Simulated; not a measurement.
# Cl2H2Ca2, PBE0: a self-consistent calculation at fixed positions

Program: an electronic-structure code (development build), plane waves with its own PAW datasets. The cell is strained, with displaced atoms. It was generated, and needn't be a real material.

## Input

Lengths are in Å, energies in eV and positions fractional. Keys for the starting density, mixing and convergence are left out.

```yaml
crystal:
  lattice:
    - [3.891771, -0.104362, -0.012253]
    - [-0.104362, 3.922289, -0.002571]
    - [-0.021794, -0.004572, 6.81961]
  atoms:
    - { symbol: Cl, position: [0.183372, 0.225924, 0.646145] }
    - { symbol: Cl, position: [0.738121, 0.762801, 0.344111] }
    - { symbol: H, position: [0.747843, 0.29129, 0.994885] }
    - { symbol: H, position: [0.252903, 0.699167, 0.998668] }
    - { symbol: Ca, position: [0.23824, 0.233792, 0.185314] }
    - { symbol: Ca, position: [0.759492, 0.670851, 0.831647] }
kpoints:
  mp_grid: { grid: [3, 3, 2], shift: [0, 0, 0] }
magnetization:
  spin_polarized: false
scf:
  occupations: { method: fermi_dirac }
hamiltonian:
  pseudopotentials: { kind: paw }
  xc: pbe0
basis:
  ecutwfc: 420
```

## Result

The hybrid ran on the mesh above. Its free energy and density were then corrected to a 5×5×3 mesh, by adding the change that a PBE run showed between the two meshes.

- Free energy: -5837.2190 eV per cell, -972.8698 eV per atom (its zero depends on the PAW datasets)
- Valence electrons: 36
- k-points at the start of the run: 10
- Spin: not polarised

Electrons near each atom are the smooth valence density's integral over a sphere (radii in Å: Cl 1.28, H 0.66, Ca 1.40). The spheres may overlap, only waves up to 11 Å⁻¹ are summed, and the values aren't ionic charges.

| Atom | Electrons |
|---|---|
| Cl 1 | 6.26 |
| Cl 2 | 6.26 |
| H 3 | 0.72 |
| H 4 | 0.69 |
| Ca 5 | 8.35 |
| Ca 6 | 8.47 |

Long-wave Fourier components of the smooth valence density, as its integral over the cell times exp(-iG·r), in electrons:

| h k l | d, Å | Re | Im |
|---|---|---|---|
| 0 0 1 | 6.819 | 2.40 | -0.57 |
| 0 1 0 | 3.918 | -1.99 | -0.76 |
| 1 0 0 | 3.888 | 2.45 | 0.42 |
| 0 0 2 | 3.410 | -8.29 | 0.69 |
| 0 1 -1 | 3.400 | 1.25 | 3.34 |
| 0 1 1 | 3.395 | -5.84 | -2.54 |
| 1 0 -1 | 3.387 | 3.96 | -0.93 |
| 1 0 1 | 3.368 | -5.00 | 2.12 |
| 1 -1 0 | 2.836 | 14.7 | -1.55 |
| 1 1 0 | 2.689 | -13.6 | -4.58 |
| 1 -1 -1 | 2.622 | -2.52 | -0.93 |
| 1 -1 1 | 2.616 | 1.34 | -3.05 |
| 0 1 -2 | 2.574 | 12.6 | 3.30 |
| 1 0 -2 | 2.572 | 12.0 | 1.72 |

This state isn't known to be the ground state.
